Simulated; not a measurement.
# Cu2Ti4S7, a composed functional +U: a self-consistent calculation at fixed positions

Program: an electronic-structure code (development build), plane waves with its own PAW datasets. The cell is a crystal's, with a point defect. It was generated, and needn't be a real material.

## Input

Lengths are in Å, energies in eV and positions fractional. Keys for the starting density, mixing and convergence are left out.

```yaml
crystal:
  lattice:
    - [-0.022401, 5.125475, 5.105358]
    - [5.102771, -0.0037, 5.086657]
    - [5.040536, 5.04454, 0.058534]
  atoms:
    - { symbol: Cu, position: [0.132504, 0.131183, 0.113249], spin: 1.0 }
    - { symbol: Cu, position: [0.869211, 0.834983, 0.872799], spin: 1.0 }
    - { symbol: Ti, position: [0.498006, 0.446576, 0.508754], spin: 1.0 }
    - { symbol: Ti, position: [0.018978, 0.532936, 0.515703], spin: 1.0 }
    - { symbol: Ti, position: [0.499778, 0.461168, 0.01159], spin: 1.0 }
    - { symbol: Ti, position: [0.476474, 0.029179, 0.513575], spin: 1.0 }
    - { symbol: S, position: [0.243578, 0.284963, 0.239591] }
    - { symbol: S, position: [0.27922, 0.744346, 0.75589] }
    - { symbol: S, position: [0.247333, 0.222186, 0.741947] }
    - { symbol: S, position: [0.713426, 0.251663, 0.76499] }
    - { symbol: S, position: [0.722834, 0.785232, 0.690171] }
    - { symbol: S, position: [0.229338, 0.762765, 0.279925] }
    - { symbol: S, position: [0.721378, 0.770129, 0.239236] }
kpoints:
  mp_grid: { grid: [3, 3, 3], shift: [0.0, 0.5, 0.5] }
magnetization:
  spin_polarized: true
scf:
  occupations: { method: fermi_dirac }
hamiltonian:
  pseudopotentials: { kind: paw }
  xc:
    exchange: { pbe: { weight: 1.0, kappa: 0.847, mu: 0.1904 } }
    correlation: { lda: 1.0 }
  hubbard:
    projectors: all-electron-ortho-atomic
    sites:
      - { species: Cu, l: d, u_eff: 4.74 }
      - { species: Ti, l: d, u_eff: 6.81 }
basis:
  ecutwfc: 420
```

## Result

- Free energy: -29731.4411 eV per cell, -2287.0339 eV per atom (its zero depends on the PAW datasets)
- Energy extrapolated to zero smearing: -29731.3712 eV per cell
- Valence electrons: 128
- k-points at the start of the run: 14
- Spin: collinear
- Total spin moment of the cell: about 4.5 μB

Electrons near each atom are the smooth valence density's integral over a sphere (radii in Å: Cu 1.40, Ti 1.40, S 1.32). The spheres may overlap, only waves up to 11 Å⁻¹ are summed, and the values aren't ionic charges. The spin moments are the program's own, from other spheres that don't overlap.

| Atom | Electrons | Spin moment, μB |
|---|---|---|
| Cu 1 | 18.76 | -0.01 |
| Cu 2 | 18.71 | -0.07 |
| Ti 3 | 10.74 | 1.40 |
| Ti 4 | 10.93 | 0.81 |
| Ti 5 | 10.91 | 0.92 |
| Ti 6 | 11.19 | 0.87 |
| S 7 | 5.59 | -0.07 |
| S 8 | 5.42 | -0.24 |
| S 9 | 5.84 | -0.06 |
| S 10 | 5.53 | -0.09 |
| S 11 | 5.73 | -0.05 |
| S 12 | 5.61 | -0.06 |
| S 13 | 5.39 | -0.13 |

Long-wave Fourier components of the smooth valence density, as its integral over the cell times exp(-iG·r), in electrons:

| h k l | d, Å | Re | Im |
|---|---|---|---|
| 1 0 0 | 5.911 | 0.66 | -8.19 |
| 0 1 0 | 5.882 | 3.21 | 1.84 |
| 1 1 1 | 5.877 | -6.27 | -5.21 |
| 0 0 1 | 5.787 | 3.67 | 7.51 |
| 1 0 1 | 5.086 | -4.38 | 0.06 |
| 0 1 1 | 5.082 | 0.38 | -0.80 |
| 1 1 0 | 5.066 | -11.3 | 8.99 |
| 1 -1 0 | 3.625 | 34.1 | -9.51 |
| 2 1 1 | 3.617 | -35.7 | -10.9 |
| 1 2 1 | 3.603 | -24.8 | -5.55 |
| 1 0 -1 | 3.574 | 34.2 | 2.23 |
| 1 1 2 | 3.565 | -26.5 | 8.30 |
| 0 1 -1 | 3.562 | 26.3 | -0.66 |
| 2 0 1 | 3.091 | -35.8 | -2.23 |

This state isn't known to be the ground state.
